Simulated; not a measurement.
# Fe2As2Zn, a composed functional: a self-consistent calculation at fixed positions

Program: an electronic-structure code (development build), plane waves with its own PAW datasets. The cell is a known structure type with other elements put in, at an estimated volume. It was generated, and needn't be a real material.

## Input

Lengths are in Å, energies in eV and positions fractional. Keys for the starting density, mixing and convergence are left out.

```yaml
crystal:
  lattice:
    - [4.081399, 0.0, 0.0]
    - [-2.040699, 3.534597, 0.0]
    - [0.0, 0.0, 6.54378]
  atoms:
    - { symbol: Fe, position: [0.3333, 0.6667, 0.36944] }
    - { symbol: Fe, position: [0.6667, 0.3333, 0.63056] }
    - { symbol: As, position: [0.3333, 0.6667, 0.76793] }
    - { symbol: As, position: [0.6667, 0.3333, 0.23207] }
    - { symbol: Zn, position: [0.0, 0.0, 0.0] }
kpoints:
  mp_grid: { grid: [5, 5, 3], shift: [0.0, 0.0, 0.0] }
magnetization:
  spin_polarized: false
scf:
  occupations: { method: fermi_dirac, width: 0.0428 }
  lower_state_search: "off"
hamiltonian:
  pseudopotentials: { kind: paw }
  xc: { exchange: r2scan, correlation: pbe }
basis:
  ecutwfc: 500
```

## Result

- Free energy: -22019.8884 eV per cell, -4403.9777 eV per atom (its zero depends on the PAW datasets)
- Energy extrapolated to zero smearing: -22019.8695 eV per cell
- Valence electrons: 74
- k-points at the start of the run: 24
- Spin: not polarised

Electrons near each atom are the smooth valence density's integral over a sphere (radii in Å: Fe 1.40, As 1.40, Zn 1.40). The spheres may overlap, only waves up to 11 Å⁻¹ are summed, and the values aren't ionic charges.

| Atom | Electrons |
|---|---|
| Fe 1 | 15.38 |
| Fe 2 | 15.38 |
| As 3 | 14.10 |
| As 4 | 14.10 |
| Zn 5 | 10.89 |

Long-wave Fourier components of the smooth valence density, as its integral over the cell times exp(-iG·r), in electrons:

| h k l | d, Å | Re | Im |
|---|---|---|---|
| 0 0 1 | 6.544 | -6.20 | 0.00 |
| 1 0 0 | 3.535 | -14.4 | 0.00 |
| 0 1 0 | 3.535 | -14.4 | 0.00 |
| 1 -1 0 | 3.535 | -14.4 | 0.00 |
| 0 0 2 | 3.272 | -13.5 | 0.00 |
| 0 1 1 | 3.110 | 12.4 | 0.00 |
| 0 1 -1 | 3.110 | 18.3 | 0.00 |
| 1 0 1 | 3.110 | 18.3 | 0.00 |
| 1 0 -1 | 3.110 | 12.4 | 0.00 |
| 1 -1 1 | 3.110 | 12.4 | 0.00 |
| 1 -1 -1 | 3.110 | 18.3 | 0.00 |
| 0 1 2 | 2.401 | -3.98 | 0.00 |
| 0 1 -2 | 2.401 | 36.6 | 0.00 |
| 1 0 2 | 2.401 | 36.6 | 0.00 |

This state isn't known to be the ground state.
